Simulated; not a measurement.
# Bi2Sb2O8, PBE: a self-consistent calculation at fixed positions

Program: an electronic-structure code (development build), plane waves with its own PAW datasets. The cell is a crystal's, with a point defect. It was generated, and needn't be a real material.

## Input

Lengths are in Å, energies in eV and positions fractional. Keys for the starting density, mixing and convergence are left out.

```yaml
crystal:
  lattice:
    - [-0.010671, 4.95955, 0.011526]
    - [5.534585, -0.011926, 0.004121]
    - [-1.620413, 2.469538, -5.893438]
  atoms:
    - { symbol: Bi, position: [0.742335, 0.763537, 0.486472] }
    - { symbol: Bi, position: [0.245422, 0.238275, 0.489784] }
    - { symbol: Sb, position: [0.99579, 0.987677, 0.970681] }
    - { symbol: O, position: [0.520553, 0.471104, 0.966627] }
    - { symbol: O, position: [0.039146, 0.959816, 0.709143] }
    - { symbol: Sb, position: [0.148619, 0.508511, 0.308904] }
    - { symbol: O, position: [0.006195, 0.04526, 0.284185] }
    - { symbol: O, position: [0.813415, 0.452069, 0.668915] }
    - { symbol: O, position: [0.362163, 0.181543, 0.848657] }
    - { symbol: O, position: [0.695422, 0.320862, 0.14308] }
    - { symbol: O, position: [0.621416, 0.830295, 0.157493] }
    - { symbol: O, position: [0.366706, 0.711379, 0.844117] }
kpoints:
  mp_grid: { grid: [4, 4, 3], shift: [0.5, 0.0, 0.0] }
magnetization:
  spin_polarized: false
scf:
  occupations: { method: fermi_dirac }
  lower_state_search: "off"
hamiltonian:
  pseudopotentials: { kind: paw }
  xc: pbe
basis:
  ecutwfc: 420
```

## Result

- Free energy: -42274.3187 eV per cell, -3522.8599 eV per atom (its zero depends on the PAW datasets)
- Energy extrapolated to zero smearing: -42274.2578 eV per cell
- Valence electrons: 108
- k-points at the start of the run: 24
- Spin: not polarised

Electrons near each atom are the smooth valence density's integral over a sphere (radii in Å: Bi 1.40, Sb 1.40, O 0.95). The spheres may overlap, only waves up to 11 Å⁻¹ are summed, and the values aren't ionic charges.

| Atom | Electrons |
|---|---|
| Bi 1 | 13.02 |
| Bi 2 | 13.06 |
| Sb 3 | 14.31 |
| O 4 | 5.21 |
| O 5 | 5.99 |
| Sb 6 | 13.75 |
| O 7 | 5.68 |
| O 8 | 5.52 |
| O 9 | 5.46 |
| O 10 | 5.48 |
| O 11 | 5.49 |
| O 12 | 5.45 |

Long-wave Fourier components of the smooth valence density, as the integral over the cell of the density times exp(-iG·r), in electrons:

| h k l | d, Å | Re | Im |
|---|---|---|---|
| 0 0 1 | 5.898 | -3.69 | -5.17 |
| 0 1 0 | 5.337 | 3.07 | -0.96 |
| 0 1 -1 | 4.611 | 10.0 | -7.27 |
| 1 0 0 | 4.579 | 12.7 | -4.13 |
| 1 0 1 | 4.564 | -4.96 | -1.95 |
| 1 -1 1 | 3.669 | 11.6 | 1.98 |
| 1 1 0 | 3.657 | -0.82 | -0.25 |
| 0 1 1 | 3.521 | 7.22 | 6.48 |
| 1 -1 0 | 3.319 | 27.4 | 2.31 |
| 1 1 1 | 3.298 | 39.7 | 8.25 |
| 1 0 -1 | 3.088 | -8.38 | 6.05 |
| 1 0 2 | 3.074 | 15.8 | 7.44 |
| 0 0 2 | 2.949 | 4.61 | 8.78 |
| 1 1 -1 | 2.947 | 19.6 | -8.04 |

This state isn't known to be the ground state.
